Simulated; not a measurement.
# Ba2Co2P2F2, PBE with spin-orbit coupling: a self-consistent calculation at fixed positions

Program: an electronic-structure code (development build), plane waves with its own PAW datasets. The cell is a known structure type with other elements put in, at an estimated volume. It was generated, and needn't be a real material.

## Input

Lengths are in Å, energies in eV and positions fractional. Keys for the starting density, mixing and convergence are left out.

```yaml
crystal:
  lattice:
    - [4.133642, 0.0, 0.0]
    - [0.0, 4.133642, 0.0]
    - [0.0, 0.0, 9.405782]
  atoms:
    - { symbol: Ba, position: [0.25, 0.25, 0.33177] }
    - { symbol: Ba, position: [0.75, 0.75, 0.66823] }
    - { symbol: Co, position: [0.25, 0.75, 0.0], spin: 3, spin_axis: [0.44721, 0.0, 0.89443] }
    - { symbol: Co, position: [0.75, 0.25, 0.0], spin: 3, spin_axis: [0.44721, 0.0, -0.89443] }
    - { symbol: P, position: [0.75, 0.75, 0.1491] }
    - { symbol: P, position: [0.25, 0.25, 0.8509] }
    - { symbol: F, position: [0.25, 0.75, 0.5] }
    - { symbol: F, position: [0.75, 0.25, 0.5] }
kpoints:
  mp_grid: { grid: [4, 4, 2], shift: [0.0, 0.0, 0.0] }
magnetization:
  noncollinear: true
  spin_orbit: true
scf:
  occupations: { method: gaussian, width: 0.0806 }
hamiltonian:
  pseudopotentials: { kind: paw_fr }
  xc: pbe
basis:
  ecutwfc: 420
```

## Result

- Free energy: -25297.8608 eV per cell, -3162.2326 eV per atom (its zero depends on the PAW datasets)
- Energy extrapolated to zero smearing: -25297.8548 eV per cell
- Valence electrons: 78
- k-points at the start of the run: 18
- Spin: spinor wavefunctions
- Total spin moment of the cell: about (0.9, 0.0, 0.0) μB

Electrons near each atom are the smooth valence density's integral over a sphere (radii in Å: Ba 1.40, Co 1.39, P 1.39, F 0.96). The spheres may overlap, only waves up to 11 Å⁻¹ are summed, and the values aren't ionic charges. The spin moments are the program's own, under a smooth weight round each atom that overlaps its neighbours', so an atom can show some of a neighbour's spin and they needn't add up to the total.

| Atom | Electrons | Spin moment (x, y, z), μB |
|---|---|---|
| Ba 1 | 7.40 | 0.00, 0.00, 0.00 |
| Ba 2 | 7.40 | 0.00, 0.00, 0.00 |
| Co 3 | 16.37 | 0.44, 0.00, 1.03 |
| Co 4 | 16.37 | 0.44, 0.00, -1.03 |
| P 5 | 4.48 | 0.00, 0.00, 0.00 |
| P 6 | 4.48 | 0.00, 0.00, 0.00 |
| F 7 | 6.72 | 0.00, 0.00, 0.00 |
| F 8 | 6.72 | 0.00, 0.00, 0.00 |

Long-wave Fourier components of the smooth valence density, as its integral over the cell times exp(-iG·r), in electrons:

| h k l | d, Å | Re | Im |
|---|---|---|---|
| 0 0 1 | 9.406 | 15.9 | 0.00 |
| 0 0 2 | 4.703 | 34.2 | 0.00 |
| 0 1 1 | 3.784 | -4.23 | 0.00 |
| 0 1 -1 | 3.784 | 4.23 | 0.00 |
| 1 0 1 | 3.784 | -4.23 | 0.00 |
| 1 0 -1 | 3.784 | 4.23 | 0.00 |
| 0 0 3 | 3.135 | 17.9 | 0.00 |
| 0 1 2 | 3.105 | 9.88 | 0.00 |
| 0 1 -2 | 3.105 | -9.88 | 0.00 |
| 1 0 2 | 3.105 | 9.88 | 0.00 |
| 1 0 -2 | 3.105 | -9.88 | 0.00 |
| 1 1 0 | 2.923 | 25.8 | 0.00 |
| 1 -1 0 | 2.923 | -25.8 | 0.00 |
| 1 1 1 | 2.791 | 14.8 | 0.00 |

This state isn't known to be the ground state.
